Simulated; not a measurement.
# MgCNi3, PBE: a self-consistent calculation at fixed positions

Program: an electronic-structure code (development build), plane waves with its own PAW datasets. The cell is strained, with displaced atoms. It was generated, and needn't be a real material.

## Input

Lengths are in Å, energies in eV and positions fractional. Keys for the starting density, mixing and convergence are left out.

```yaml
crystal:
  lattice:
    - [3.82694, -0.001438, -0.00159]
    - [-0.001438, 3.82874, 0.003172]
    - [-0.00159, 0.003172, 3.818297]
  atoms:
    - { symbol: Mg, position: [0.035652, 0.993358, 0.068548] }
    - { symbol: C, position: [0.490141, 0.490196, 0.504736] }
    - { symbol: Ni, position: [0.992005, 0.477178, 0.507785] }
    - { symbol: Ni, position: [0.503126, 0.014067, 0.53435] }
    - { symbol: Ni, position: [0.528385, 0.486677, 0.03607] }
kpoints:
  mp_grid: { grid: [5, 5, 5], shift: [0.5, 0.5, 0.0] }
magnetization:
  spin_polarized: false
scf:
  occupations: { method: fermi_dirac }
  lower_state_search: "off"
hamiltonian:
  pseudopotentials: { kind: paw }
  xc: pbe
basis:
  ecutwfc: 420
```

## Result

- Free energy: -19694.3278 eV per cell, -3938.8656 eV per atom (its zero depends on the PAW datasets)
- Energy extrapolated to zero smearing: -19694.2690 eV per cell
- Valence electrons: 68
- k-points at the start of the run: 63
- Spin: not polarised

Electrons near each atom are the smooth valence density's integral over a sphere (radii in Å: Mg 1.40, C 1.06, Ni 1.38). The spheres may overlap, only waves up to 11 Å⁻¹ are summed, and the values aren't ionic charges.

| Atom | Electrons |
|---|---|
| Mg 1 | 9.27 |
| C 2 | 4.18 |
| Ni 3 | 18.18 |
| Ni 4 | 18.20 |
| Ni 5 | 18.23 |

Long-wave Fourier components of the smooth valence density, as its integral over the cell times exp(-iG·r), in electrons:

| h k l | d, Å | Re | Im |
|---|---|---|---|
| 0 1 0 | 3.829 | -9.83 | -4.60 |
| 1 0 0 | 3.827 | -9.94 | 1.79 |
| 0 0 1 | 3.818 | -10.7 | -2.66 |
| 1 -1 0 | 2.708 | -4.71 | -4.82 |
| 0 1 1 | 2.706 | -3.96 | 4.45 |
| 1 1 0 | 2.706 | -3.98 | -3.28 |
| 1 0 -1 | 2.704 | -4.44 | 2.20 |
| 1 0 1 | 2.702 | -4.83 | -1.98 |
| 0 1 -1 | 2.701 | -4.38 | 0.14 |
| 1 -1 -1 | 2.211 | 37.9 | 3.26 |
| 1 1 1 | 2.208 | 36.1 | -9.20 |
| 1 1 -1 | 2.207 | 37.8 | 6.68 |
| 1 -1 1 | 2.207 | 35.5 | -12.4 |
| 0 2 0 | 1.914 | 36.1 | 3.33 |

This state isn't known to be the ground state.
